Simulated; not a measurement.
# F6CuFe, PBEsol with spin-orbit coupling: a self-consistent calculation at fixed positions

Program: an electronic-structure code (development build), plane waves with its own PAW datasets. The cell is a known structure type with other elements put in, at an estimated volume. It was generated, and needn't be a real material.

## Input

Lengths are in Å, energies in eV and positions fractional. Keys for the starting density, mixing and convergence are left out.

```yaml
crystal:
  lattice:
    - [2.85507889, 1.42987916, 4.05298878]
    - [-2.14963747, 4.3437435, 0.0]
    - [-2.36932199, 1.42987916, 4.05298878]
  atoms:
    - { symbol: F, position: [0.748, 0.247, 0.123] }
    - { symbol: F, position: [0.252, 0.753, 0.877] }
    - { symbol: F, position: [0.737, 0.61, 0.529] }
    - { symbol: F, position: [0.263, 0.39, 0.471] }
    - { symbol: Cu, position: [0.5, 0.5, 0.0], spin: 1, spin_axis: [0.55334, 0.27712, 0.78551] }
    - { symbol: Fe, position: [0.0, 0.0, 0.0], spin: 4, spin_axis: [0.55334, 0.27712, 0.78551] }
    - { symbol: F, position: [0.25, 0.133, 0.114] }
    - { symbol: F, position: [0.75, 0.867, 0.886] }
kpoints:
  mp_grid: { grid: [4, 5, 5], shift: [0.5, 0.0, 0.5] }
magnetization:
  noncollinear: true
  spin_orbit: true
scf:
  occupations: { method: fermi_dirac }
hamiltonian:
  pseudopotentials: { kind: paw_fr }
  xc: pbesol
basis:
  ecutwfc: 420
```

## Result

- Free energy: -15838.0676 eV per cell, -1979.7585 eV per atom (its zero depends on the PAW datasets)
- Energy extrapolated to zero smearing: -15838.0577 eV per cell
- Valence electrons: 77
- k-points at the start of the run: 50
- Spin: spinor wavefunctions
- Total spin moment of the cell: about (-1.8, -1.4, 2.0) μB

Electrons near each atom are the smooth valence density's integral over a sphere (radii in Å: F 0.96, Cu 1.40, Fe 1.40). The spheres may overlap, only waves up to 11 Å⁻¹ are summed, and the values aren't ionic charges. The spin moments are the program's own, under a smooth weight round each atom that overlaps its neighbours', so an atom can show some of a neighbour's spin and they needn't add up to the total.

| Atom | Electrons | Spin moment (x, y, z), μB |
|---|---|---|
| F 1 | 6.71 | -0.12, -0.10, 0.14 |
| F 2 | 6.71 | -0.12, -0.10, 0.14 |
| F 3 | 6.69 | -0.02, -0.02, 0.03 |
| F 4 | 6.69 | -0.02, -0.02, 0.03 |
| Cu 5 | 19.95 | 0.50, 0.42, -0.58 |
| Fe 6 | 16.35 | -2.05, -1.67, 2.38 |
| F 7 | 6.71 | -0.13, -0.10, 0.15 |
| F 8 | 6.71 | -0.13, -0.10, 0.15 |

Long-wave Fourier components of the smooth valence density, as its integral over the cell times exp(-iG·r), in electrons:

| h k l | d, Å | Re | Im |
|---|---|---|---|
| 1 0 0 | 4.395 | -4.39 | 0.00 |
| 0 1 0 | 4.096 | -4.25 | 0.00 |
| 1 0 1 | 4.053 | -4.05 | 0.00 |
| 0 1 1 | 3.998 | -3.45 | 0.00 |
| 0 0 1 | 3.678 | 33.2 | 0.00 |
| 1 1 1 | 3.527 | 32.4 | 0.00 |
| 1 -1 0 | 3.525 | 32.2 | 0.00 |
| 1 1 0 | 2.652 | 20.6 | 0.00 |
| 1 -1 -1 | 2.597 | 18.1 | 0.00 |
| 2 0 1 | 2.570 | 18.5 | 0.00 |
| 1 -1 1 | 2.496 | 11.9 | 0.00 |
| 1 1 2 | 2.451 | 8.07 | 0.00 |
| 0 2 1 | 2.422 | 8.63 | 0.00 |
| 1 0 -1 | 2.291 | -1.13 | 0.00 |

This state isn't known to be the ground state.
